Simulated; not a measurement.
# Ir3DyGa2, PBE: a self-consistent calculation at fixed positions

Program: an electronic-structure code (development build), plane waves with its own PAW datasets. The cell is a known structure type with other elements put in, then strained and with its atoms displaced. It was generated, and needn't be a real material.

## Input

Lengths are in Å, energies in eV and positions fractional. Keys for the starting density, mixing and convergence are left out.

```yaml
crystal:
  lattice:
    - [5.525514, -0.02043, 0.041829]
    - [-2.78045, 4.803644, -0.029637]
    - [0.029238, -0.007041, 3.804783]
  atoms:
    - { symbol: Ir, position: [0.460879, 0.031547, 0.536028] }
    - { symbol: Ir, position: [0.504943, 0.444716, 0.537448] }
    - { symbol: Ir, position: [0.980872, 0.531394, 0.49116] }
    - { symbol: Dy, position: [0.955935, 0.971147, 0.01339] }
    - { symbol: Ga, position: [0.343832, 0.675431, 0.9978] }
    - { symbol: Ga, position: [0.69965, 0.359426, 0.024655] }
kpoints:
  mp_grid: { grid: [4, 4, 5], shift: [0.0, 0.0, 0.5] }
magnetization:
  spin_polarized: false
scf:
  occupations: { method: fermi_dirac }
  lower_state_search: "off"
hamiltonian:
  pseudopotentials: { kind: paw }
  xc: pbe
basis:
  ecutwfc: 420
```

## Result

- Free energy: -53974.1211 eV per cell, -8995.6868 eV per atom (its zero depends on the PAW datasets)
- Energy extrapolated to zero smearing: -53973.6898 eV per cell
- Valence electrons: 97
- k-points at the start of the run: 42
- Spin: not polarised

Electrons near each atom are the smooth valence density's integral over a sphere (radii in Å: Ir 1.40, Dy 1.40, Ga 1.40). The spheres may overlap, only waves up to 11 Å⁻¹ are summed, and the values aren't ionic charges.

| Atom | Electrons |
|---|---|
| Ir 1 | 16.52 |
| Ir 2 | 16.65 |
| Ir 3 | 16.40 |
| Dy 4 | 17.88 |
| Ga 5 | 12.48 |
| Ga 6 | 13.31 |

Long-wave Fourier components of the smooth valence density, as its integral over the cell times exp(-iG·r), in electrons:

| h k l | d, Å | Re | Im |
|---|---|---|---|
| 1 -1 0 | 4.802 | -7.83 | -13.3 |
| 0 1 0 | 4.793 | -8.86 | -0.36 |
| 1 0 0 | 4.772 | -7.24 | 4.51 |
| 0 0 1 | 3.804 | -0.68 | 2.19 |
| 1 -1 1 | 3.004 | 13.0 | 12.7 |
| 1 0 1 | 2.991 | 15.7 | -0.48 |
| 0 1 -1 | 2.985 | 11.5 | 6.34 |
| 0 1 1 | 2.975 | 12.2 | 7.07 |
| 1 -1 -1 | 2.960 | 11.9 | 11.9 |
| 1 0 -1 | 2.958 | 11.0 | 10.9 |
| 1 -2 0 | 2.775 | 22.9 | 5.53 |
| 2 -1 0 | 2.763 | 18.4 | 7.08 |
| 1 1 0 | 2.757 | 17.6 | 4.16 |
| 2 -2 0 | 2.401 | 19.3 | 7.55 |

This state isn't known to be the ground state.
